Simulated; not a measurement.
# Cr3AlB4, PBE: a self-consistent calculation at fixed positions

Program: an electronic-structure code (development build), plane waves with its own PAW datasets. The cell is disordered. It was generated, and needn't be a real material.

## Input

Lengths are in Å, energies in eV and positions fractional. Keys for the starting density, mixing and convergence are left out.

```yaml
crystal:
  lattice:
    - [3.668946, -0.107854, 0.994551]
    - [0.232471, 4.729921, -1.553996]
    - [-0.543247, -0.571106, 4.702638]
  atoms:
    - { symbol: Cr, position: [0.429801, 0.484632, 0.34339], spin: 3, spin_axis: [-0.11393, -0.11977, 0.98624] }
    - { symbol: Cr, position: [0.128205, 0.617835, 0.877378], spin: 3, spin_axis: [-0.11393, -0.11977, 0.98624] }
    - { symbol: Cr, position: [0.937663, 0.141453, 0.141585], spin: 3, spin_axis: [-0.11393, -0.11977, 0.98624] }
    - { symbol: Al, position: [0.962659, 0.11214, 0.627368] }
    - { symbol: B, position: [0.596222, 0.767268, 0.11104] }
    - { symbol: B, position: [0.943621, 0.673496, 0.344525] }
    - { symbol: B, position: [0.492439, 0.105408, 0.466249] }
    - { symbol: B, position: [0.655965, 0.811243, 0.747069] }
kpoints:
  mp_grid: { grid: [5, 4, 4], shift: [0.5, 0.5, 0.5] }
magnetization:
  noncollinear: true
  spin_orbit: false
scf:
  occupations: { method: fermi_dirac, width: 0.1238 }
hamiltonian:
  pseudopotentials: { kind: paw }
  xc: pbe
basis:
  ecutwfc: 420
```

## Result

- Free energy: -11289.2366 eV per cell, -1411.1546 eV per atom (its zero depends on the PAW datasets)
- Energy extrapolated to zero smearing: -11289.0697 eV per cell
- Valence electrons: 57
- k-points at the start of the run: 40
- Spin: spinor wavefunctions
- Total spin moment of the cell: about (0.0, 0.0, 0.3) μB

Electrons near each atom are the smooth valence density's integral over a sphere (radii in Å: Cr 1.40, Al 1.40, B 1.15). The spheres may overlap, only waves up to 11 Å⁻¹ are summed, and the values aren't ionic charges. The spin moments are the program's own, under a smooth weight round each atom that overlaps its neighbours', so an atom can show some of a neighbour's spin and they needn't add up to the total.

| Atom | Electrons | Spin moment (x, y, z), μB |
|---|---|---|
| Cr 1 | 14.03 | 0.01, 0.01, -0.13 |
| Cr 2 | 13.89 | -0.04, -0.04, 0.30 |
| Cr 3 | 13.96 | -0.01, -0.01, 0.10 |
| Al 4 | 3.21 | 0.00, 0.00, 0.01 |
| B 5 | 3.21 | 0.00, 0.00, 0.01 |
| B 6 | 3.11 | 0.00, 0.00, 0.00 |
| B 7 | 3.00 | 0.00, 0.00, 0.00 |
| B 8 | 3.04 | 0.00, 0.00, 0.01 |

Long-wave Fourier components of the smooth valence density, as its integral over the cell times exp(-iG·r), in electrons:

| h k l | d, Å | Re | Im |
|---|---|---|---|
| 0 1 0 | 4.508 | -9.85 | 1.40 |
| 0 0 1 | 4.272 | 6.39 | -10.8 |
| 0 1 -1 | 4.079 | 14.7 | 3.02 |
| 1 0 0 | 3.759 | 6.00 | -4.78 |
| 1 0 1 | 3.037 | 18.3 | 4.37 |
| 1 -1 1 | 2.963 | -1.35 | -8.29 |
| 1 1 0 | 2.889 | 12.0 | 9.72 |
| 1 -1 0 | 2.885 | 2.53 | 13.0 |
| 1 0 -1 | 2.647 | 9.54 | -3.98 |
| 0 1 1 | 2.600 | -6.33 | 0.76 |
| 1 1 -1 | 2.600 | 6.05 | 11.2 |
| 0 2 -1 | 2.470 | -5.02 | -5.49 |
| 0 1 -2 | 2.353 | 12.2 | 18.2 |
| 0 2 0 | 2.254 | 4.92 | -14.0 |

This state isn't known to be the ground state.
